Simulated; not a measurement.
# LaAg2In, a composed functional: a self-consistent calculation at fixed positions

Program: an electronic-structure code (development build), plane waves with its own PAW datasets. The cell is a crystal's, with a point defect. It was generated, and needn't be a real material.

## Input

Lengths are in Å, energies in eV and positions fractional. Keys for the starting density, mixing and convergence are left out.

```yaml
crystal:
  lattice:
    - [0.055522, 3.606372, 3.535042]
    - [3.600122, 0.025009, 3.565555]
    - [3.537591, 3.574355, 0.08754]
  atoms:
    - { symbol: La, position: [0.146217, 0.240575, 0.339016] }
    - { symbol: Ag, position: [0.676613, 0.797822, 0.720284] }
    - { symbol: In, position: [0.986461, 0.047273, 0.056729] }
    - { symbol: Ag, position: [0.440601, 0.437144, 0.571458] }
kpoints:
  mp_grid: { grid: [3, 3, 3], shift: [0, 0, 0] }
magnetization:
  spin_polarized: false
scf:
  occupations: { method: fermi_dirac }
hamiltonian:
  pseudopotentials: { kind: paw }
  xc:
    exchange: pbe
    correlation: pbe
    exx: { coeff: 0.154, omega: 0.293 }
basis:
  ecutwfc: 420
```

## Result

The hybrid ran on the mesh above. Its free energy and density were then corrected to a 5×5×5 mesh, by adding the change that a PBE run showed between the two meshes.

- Free energy: -27037.8255 eV per cell, -6759.4564 eV per atom (its zero depends on the PAW datasets)
- Valence electrons: 62
- k-points at the start of the run: 14
- Spin: not polarised

Electrons near each atom are the smooth valence density's integral over a sphere (radii in Å: La 1.40, Ag 1.40, In 1.40). The spheres may overlap, only waves up to 11 Å⁻¹ are summed, and the values aren't ionic charges.

| Atom | Electrons |
|---|---|
| La 1 | 8.38 |
| Ag 2 | 18.15 |
| In 3 | 11.71 |
| Ag 4 | 18.19 |

Long-wave Fourier components of the smooth valence density, as the integral over the cell of the density times exp(-iG·r), in electrons:

| h k l | d, Å | Re | Im |
|---|---|---|---|
| 1 1 1 | 4.154 | -2.17 | -18.1 |
| 0 1 0 | 4.115 | -0.04 | -0.25 |
| 1 0 0 | 4.067 | -7.65 | 4.01 |
| 0 0 1 | 4.018 | -10.7 | 12.9 |
| 1 0 1 | 3.578 | 6.03 | -12.4 |
| 0 1 1 | 3.540 | 2.44 | -1.96 |
| 1 1 0 | 3.505 | 0.82 | 2.38 |
| 1 2 1 | 2.533 | 26.0 | 3.40 |
| 2 1 1 | 2.524 | 23.5 | 13.9 |
| 1 -1 0 | 2.519 | 27.0 | 11.2 |
| 1 1 2 | 2.513 | 26.4 | -1.96 |
| 0 1 -1 | 2.484 | 25.0 | 4.92 |
| 1 0 -1 | 2.450 | 23.9 | 15.7 |
| 2 1 2 | 2.166 | -12.8 | -2.92 |

This state isn't known to be the ground state.
